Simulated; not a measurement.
# LuFe2O4, PBE +U: a self-consistent calculation at fixed positions

Program: an electronic-structure code (development build), plane waves with its own PAW datasets. The cell is strained, with displaced atoms. It was generated, and needn't be a real material.

## Input

Lengths are in Å, energies in eV and positions fractional. Keys for the starting density, mixing and convergence are left out.

```yaml
crystal:
  lattice:
    - [3.364962, 0.01894, 0.011947]
    - [-1.666079, 2.924865, -0.03839]
    - [0.018325, -2.047897, 8.424403]
  atoms:
    - { symbol: Lu, position: [0.983907, 0.006145, 0.007685], spin: 0.0 }
    - { symbol: Fe, position: [0.155845, 0.435511, 0.641067], spin: 4.0 }
    - { symbol: Fe, position: [0.773234, 0.541148, 0.349204], spin: -4.0 }
    - { symbol: O, position: [0.131561, 0.277788, 0.371998], spin: 0.0 }
    - { symbol: O, position: [0.842916, 0.768414, 0.625116], spin: 0.0 }
    - { symbol: O, position: [0.305322, 0.583367, 0.895577], spin: 0.0 }
    - { symbol: O, position: [0.694707, 0.427042, 0.139454], spin: 0.0 }
kpoints:
  mp_grid: { grid: [6, 6, 2], shift: [0.0, 0.5, 0.5] }
magnetization:
  spin_polarized: true
scf:
  occupations: { method: gaussian, width: 0.0325 }
hamiltonian:
  pseudopotentials: { kind: paw }
  xc: pbe
  hubbard:
    projectors: all-electron-ortho-atomic
    sites: [{ species: Fe, l: d, u_eff: 6.81 }]
basis:
  ecutwfc: 420
```

## Result

- Free energy: -25961.5290 eV per cell, -3708.7899 eV per atom (its zero depends on the PAW datasets)
- Energy extrapolated to zero smearing: -25961.5290 eV per cell
- Valence electrons: 81
- k-points at the start of the run: 36
- Spin: collinear
- Total spin moment of the cell: about -1.0 μB

Electrons near each atom are the smooth valence density's integral over a sphere (radii in Å: Lu 1.40, Fe 1.40, O 0.95). The spheres may overlap, only waves up to 11 Å⁻¹ are summed, and the values aren't ionic charges. The spin moments are the program's own, from other spheres that don't overlap.

| Atom | Electrons | Spin moment, μB |
|---|---|---|
| Lu 1 | 23.27 | -0.01 |
| Fe 2 | 15.79 | 3.27 |
| Fe 3 | 16.17 | -3.71 |
| O 4 | 5.80 | -0.23 |
| O 5 | 5.77 | 0.01 |
| O 6 | 5.78 | 0.00 |
| O 7 | 5.85 | -0.16 |

Long-wave Fourier components of the smooth valence density, as its integral over the cell times exp(-iG·r), in electrons:

| h k l | d, Å | Re | Im |
|---|---|---|---|
| 0 0 1 | 8.401 | 5.33 | -2.55 |
| 0 0 2 | 4.201 | 13.5 | -2.69 |
| 0 1 -1 | 2.921 | 27.7 | -0.56 |
| 1 0 0 | 2.912 | 27.1 | 3.79 |
| 1 -1 0 | 2.880 | 21.2 | 3.98 |
| 1 0 -1 | 2.860 | -10.8 | -2.27 |
| 0 1 0 | 2.844 | -12.0 | -1.93 |
| 1 -1 1 | 2.841 | -7.57 | -1.29 |
| 0 0 3 | 2.800 | 37.0 | 1.60 |
| 0 1 -2 | 2.682 | 23.2 | 3.02 |
| 1 0 1 | 2.654 | 21.5 | 2.49 |
| 1 -1 -1 | 2.621 | 29.2 | 3.81 |
| 1 0 -2 | 2.540 | 17.4 | 3.67 |
| 1 -1 2 | 2.536 | 21.9 | 5.02 |

This state isn't known to be the ground state.
